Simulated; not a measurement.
# ZnCl2, r2SCAN: a self-consistent calculation at fixed positions

Program: an electronic-structure code (development build), plane waves with its own PAW datasets. The cell is a known structure type with other elements put in, then strained and with its atoms displaced. It was generated, and needn't be a real material.

## Input

Lengths are in Å, energies in eV and positions fractional. Keys for the starting density, mixing and convergence are left out.

```yaml
crystal:
  lattice:
    - [3.739959, 0.059269, 0.026068]
    - [-1.818652, 3.31138, -0.049752]
    - [-1.813464, 1.019944, 5.459168]
  atoms:
    - { symbol: Zn, position: [0.99492, 0.001684, 0.989033] }
    - { symbol: Cl, position: [0.257912, 0.747367, 0.738369] }
    - { symbol: Cl, position: [0.756957, 0.261568, 0.249606] }
kpoints:
  mp_grid: { grid: [6, 6, 4], shift: [0.0, 0.0, 0.0] }
magnetization:
  spin_polarized: false
scf:
  occupations: { method: fermi_dirac }
  lower_state_search: "off"
hamiltonian:
  pseudopotentials: { kind: paw }
  xc: r2scan
basis:
  ecutwfc: 500
```

## Result

- Free energy: -5496.3966 eV per cell, -1832.1322 eV per atom (its zero depends on the PAW datasets)
- Energy extrapolated to zero smearing: -5496.3966 eV per cell
- Valence electrons: 26
- k-points at the start of the run: 76
- Spin: not polarised

Electrons near each atom are the smooth valence density's integral over a sphere (radii in Å: Zn 1.40, Cl 1.28). The spheres may overlap, only waves up to 11 Å⁻¹ are summed, and the values aren't ionic charges.

| Atom | Electrons |
|---|---|
| Zn 1 | 10.83 |
| Cl 2 | 6.19 |
| Cl 3 | 6.18 |

Long-wave Fourier components of the smooth valence density, as the integral over the cell of the density times exp(-iG·r), in electrons:

| h k l | d, Å | Re | Im |
|---|---|---|---|
| 0 0 1 | 5.483 | 9.96 | 0.69 |
| 0 1 0 | 3.287 | 8.35 | -0.08 |
| 1 0 0 | 3.243 | 8.61 | 0.28 |
| 1 -1 -1 | 3.145 | 9.11 | -0.26 |
| 0 1 1 | 3.069 | 1.20 | 0.43 |
| 1 0 -1 | 3.066 | 1.23 | 0.30 |
| 1 -1 0 | 3.022 | 1.31 | 0.49 |
| 0 0 2 | 2.741 | 1.91 | 0.65 |
| 0 1 -1 | 2.622 | 13.3 | -0.99 |
| 1 0 1 | 2.579 | 13.1 | 0.73 |
| 1 -1 -2 | 2.506 | 12.6 | -1.20 |
| 1 0 -2 | 2.330 | 7.40 | -0.79 |
| 1 -1 1 | 2.329 | 7.04 | 0.80 |
| 0 1 2 | 2.317 | 7.52 | 0.93 |

This state isn't known to be the ground state.
